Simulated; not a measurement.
# Ba4OSb2, PBE with spin-orbit coupling: a self-consistent calculation at fixed positions

Program: an electronic-structure code (development build), plane waves with its own PAW datasets. The cell is strained, with displaced atoms. It was generated, and needn't be a real material.

## Input

Lengths are in Å, energies in eV and positions fractional. Keys for the starting density, mixing and convergence are left out.

```yaml
crystal:
  lattice:
    - [0.000172, 5.225404, 0.05471]
    - [4.95126, 0.000172, -0.134798]
    - [2.712139, 2.516832, -9.189702]
  atoms:
    - { symbol: Ba, position: [0.324689, 0.324819, 0.344291] }
    - { symbol: Ba, position: [0.667641, 0.678061, 0.659318] }
    - { symbol: O, position: [0.493163, 0.500333, 0.000745] }
    - { symbol: Sb, position: [0.133387, 0.153228, 0.724563] }
    - { symbol: Sb, position: [0.85772, 0.865531, 0.276165] }
    - { symbol: Ba, position: [0.50561, 0.995411, 0.999252] }
    - { symbol: Ba, position: [0.006913, 0.504586, 0.002743] }
kpoints:
  mp_grid: { grid: [4, 4, 2], shift: [0.5, 0.5, 0.5] }
magnetization:
  noncollinear: true
  spin_orbit: true
scf:
  occupations: { method: fermi_dirac }
hamiltonian:
  pseudopotentials: { kind: paw_fr }
  xc: pbe
basis:
  ecutwfc: 420
```

## Result

- Free energy: -37366.3900 eV per cell, -5338.0557 eV per atom (its zero depends on the PAW datasets)
- Energy extrapolated to zero smearing: -37366.3893 eV per cell
- Valence electrons: 76
- k-points at the start of the run: 16
- Spin: spinor wavefunctions, with every site's spin moment under 0.01 μB

Electrons near each atom are the smooth valence density's integral over a sphere (radii in Å: Ba 1.40, O 0.95, Sb 1.40). The spheres may overlap, only waves up to 11 Å⁻¹ are summed, and the values aren't ionic charges.

| Atom | Electrons |
|---|---|
| Ba 1 | 7.35 |
| Ba 2 | 7.35 |
| O 3 | 5.64 |
| Sb 4 | 13.20 |
| Sb 5 | 13.20 |
| Ba 6 | 7.49 |
| Ba 7 | 7.45 |

Long-wave Fourier components of the smooth valence density, as its integral over the cell times exp(-iG·r), in electrons:

| h k l | d, Å | Re | Im |
|---|---|---|---|
| 0 0 1 | 9.138 | 9.23 | -0.02 |
| 1 0 0 | 5.051 | 4.32 | 0.01 |
| 1 0 1 | 4.996 | 4.25 | -0.08 |
| 0 1 1 | 4.840 | 4.57 | -0.34 |
| 0 1 0 | 4.712 | 3.86 | -0.46 |
| 0 0 2 | 4.569 | -9.72 | 0.01 |
| 1 0 -1 | 4.008 | -13.9 | -0.39 |
| 0 1 2 | 3.944 | -13.4 | 1.42 |
| 1 0 2 | 3.925 | -13.9 | -0.86 |
| 0 1 -1 | 3.744 | -14.1 | 1.23 |
| 1 1 1 | 3.593 | 25.5 | -0.05 |
| 1 -1 0 | 3.590 | 25.4 | 2.67 |
| 1 -1 -1 | 3.403 | -10.3 | 0.11 |
| 1 1 2 | 3.372 | -10.2 | 0.71 |

This state isn't known to be the ground state.
